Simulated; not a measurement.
# Cs2Ni2Br6, r2SCAN: a self-consistent calculation at fixed positions

Program: an electronic-structure code (development build), plane waves with its own PAW datasets. The cell is strained, with displaced atoms. It was generated, and needn't be a real material.

## Input

Lengths are in Å, energies in eV and positions fractional. Keys for the starting density, mixing and convergence are left out.

```yaml
crystal:
  lattice:
    - [7.375925, -0.164006, -0.084773]
    - [-3.829996, 6.420341, 0.058293]
    - [-0.070754, 0.01533, 6.198186]
  atoms:
    - { symbol: Cs, position: [0.341058, 0.668256, 0.750871] }
    - { symbol: Cs, position: [0.669272, 0.329405, 0.24158] }
    - { symbol: Ni, position: [0.988415, 0.999714, 0.013609] }
    - { symbol: Ni, position: [0.992679, 0.992844, 0.494083] }
    - { symbol: Br, position: [0.151548, 0.319433, 0.254701] }
    - { symbol: Br, position: [0.83451, 0.150374, 0.744912] }
    - { symbol: Br, position: [0.699339, 0.84401, 0.242675] }
    - { symbol: Br, position: [0.843053, 0.688119, 0.75653] }
    - { symbol: Br, position: [0.142827, 0.832712, 0.244714] }
    - { symbol: Br, position: [0.317793, 0.156303, 0.755205] }
kpoints:
  mp_grid: { grid: [3, 3, 3], shift: [0.5, 0.5, 0.0] }
magnetization:
  spin_polarized: false
scf:
  occupations: { method: fermi_dirac }
  lower_state_search: "off"
hamiltonian:
  pseudopotentials: { kind: paw }
  xc: r2scan
basis:
  ecutwfc: 500
```

## Result

- Free energy: -39829.8679 eV per cell, -3982.9868 eV per atom (its zero depends on the PAW datasets)
- Energy extrapolated to zero smearing: -39829.6808 eV per cell
- Valence electrons: 96
- k-points at the start of the run: 14
- Spin: not polarised

Electrons near each atom are the smooth valence density's integral over a sphere (radii in Å: Cs 1.40, Ni 1.38, Br 1.40). The spheres may overlap, only waves up to 11 Å⁻¹ are summed, and the values aren't ionic charges.

| Atom | Electrons |
|---|---|
| Cs 1 | 6.68 |
| Cs 2 | 6.68 |
| Ni 3 | 17.45 |
| Ni 4 | 17.38 |
| Br 5 | 6.14 |
| Br 6 | 6.14 |
| Br 7 | 6.21 |
| Br 8 | 6.14 |
| Br 9 | 6.15 |
| Br 10 | 6.11 |

Long-wave Fourier components of the smooth valence density, as the integral over the cell of the density times exp(-iG·r), in electrons:

| h k l | d, Å | Re | Im |
|---|---|---|---|
| 1 -1 0 | 6.497 | 34.9 | 1.25 |
| 0 1 0 | 6.334 | 34.8 | 1.12 |
| 1 0 0 | 6.250 | 35.2 | 2.98 |
| 0 0 1 | 6.197 | 0.86 | -1.96 |
| 1 -1 -1 | 4.535 | 2.00 | 2.13 |
| 1 0 -1 | 4.439 | -2.58 | 4.09 |
| 0 1 1 | 4.439 | -1.99 | -1.62 |
| 1 -1 1 | 4.435 | -1.93 | -1.42 |
| 0 1 -1 | 4.420 | 1.98 | 1.08 |
| 1 0 1 | 4.363 | 1.92 | -2.64 |
| 1 -2 0 | 3.736 | 30.0 | -0.67 |
| 2 -1 0 | 3.684 | 30.0 | 2.79 |
| 1 1 0 | 3.595 | 29.7 | 3.62 |
| 2 -2 0 | 3.248 | 14.7 | 2.13 |

This state isn't known to be the ground state. Spin polarisation was switched off, and a magnetic state may lie much lower.
